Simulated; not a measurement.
# HgCdCu, PBE: a self-consistent calculation at fixed positions

Program: an electronic-structure code (development build), plane waves with its own PAW datasets. The cell is a known structure type with other elements put in, then strained and with its atoms displaced. It was generated, and needn't be a real material.

## Input

Lengths are in Å, energies in eV and positions fractional. Keys for the starting density, mixing and convergence are left out.

```yaml
crystal:
  lattice:
    - [0.007691, 2.998584, 2.890514]
    - [3.092616, -0.038325, 2.936529]
    - [3.152986, 3.104969, -0.098694]
  atoms:
    - { symbol: Hg, position: [0.940838, 0.013023, 0.057505] }
    - { symbol: Cd, position: [0.499202, 0.506275, 0.500438] }
    - { symbol: Cu, position: [0.206529, 0.316586, 0.250516] }
kpoints:
  mp_grid: { grid: [5, 5, 5], shift: [0.5, 0.0, 0.0] }
magnetization:
  spin_polarized: false
scf:
  occupations: { method: fermi_dirac }
  lower_state_search: "off"
hamiltonian:
  pseudopotentials: { kind: paw }
  xc: pbe
basis:
  ecutwfc: 420
```

## Result

- Free energy: -28692.3004 eV per cell, -9564.1001 eV per atom (its zero depends on the PAW datasets)
- Energy extrapolated to zero smearing: -28692.2840 eV per cell
- Valence electrons: 59
- k-points at the start of the run: 63
- Spin: not polarised

Electrons near each atom are the smooth valence density's integral over a sphere (radii in Å: Hg 1.40, Cd 1.40, Cu 1.40). The spheres may overlap, only waves up to 11 Å⁻¹ are summed, and the values aren't ionic charges.

| Atom | Electrons |
|---|---|
| Hg 1 | 18.74 |
| Cd 2 | 18.88 |
| Cu 3 | 18.80 |

Long-wave Fourier components of the smooth valence density, as its integral over the cell times exp(-iG·r), in electrons:

| h k l | d, Å | Re | Im |
|---|---|---|---|
| 0 0 1 | 3.623 | -1.68 | -20.7 |
| 0 1 0 | 3.531 | -7.12 | -14.8 |
| 1 1 1 | 3.466 | 1.50 | 14.8 |
| 1 0 0 | 3.457 | 2.44 | -9.85 |
| 0 1 1 | 3.118 | 11.9 | -0.01 |
| 1 0 1 | 3.068 | 12.1 | -3.78 |
| 1 1 0 | 2.960 | 10.8 | 5.17 |
| 1 1 2 | 2.211 | 30.6 | -6.02 |
| 0 1 -1 | 2.183 | 29.8 | -2.84 |
| 1 0 -1 | 2.165 | 28.2 | 9.19 |
| 1 -1 0 | 2.164 | 27.2 | 11.9 |
| 1 2 1 | 2.129 | 28.4 | -8.46 |
| 2 1 1 | 2.081 | 29.1 | 3.58 |
| 0 1 2 | 1.897 | 0.78 | 5.16 |

This state isn't known to be the ground state.
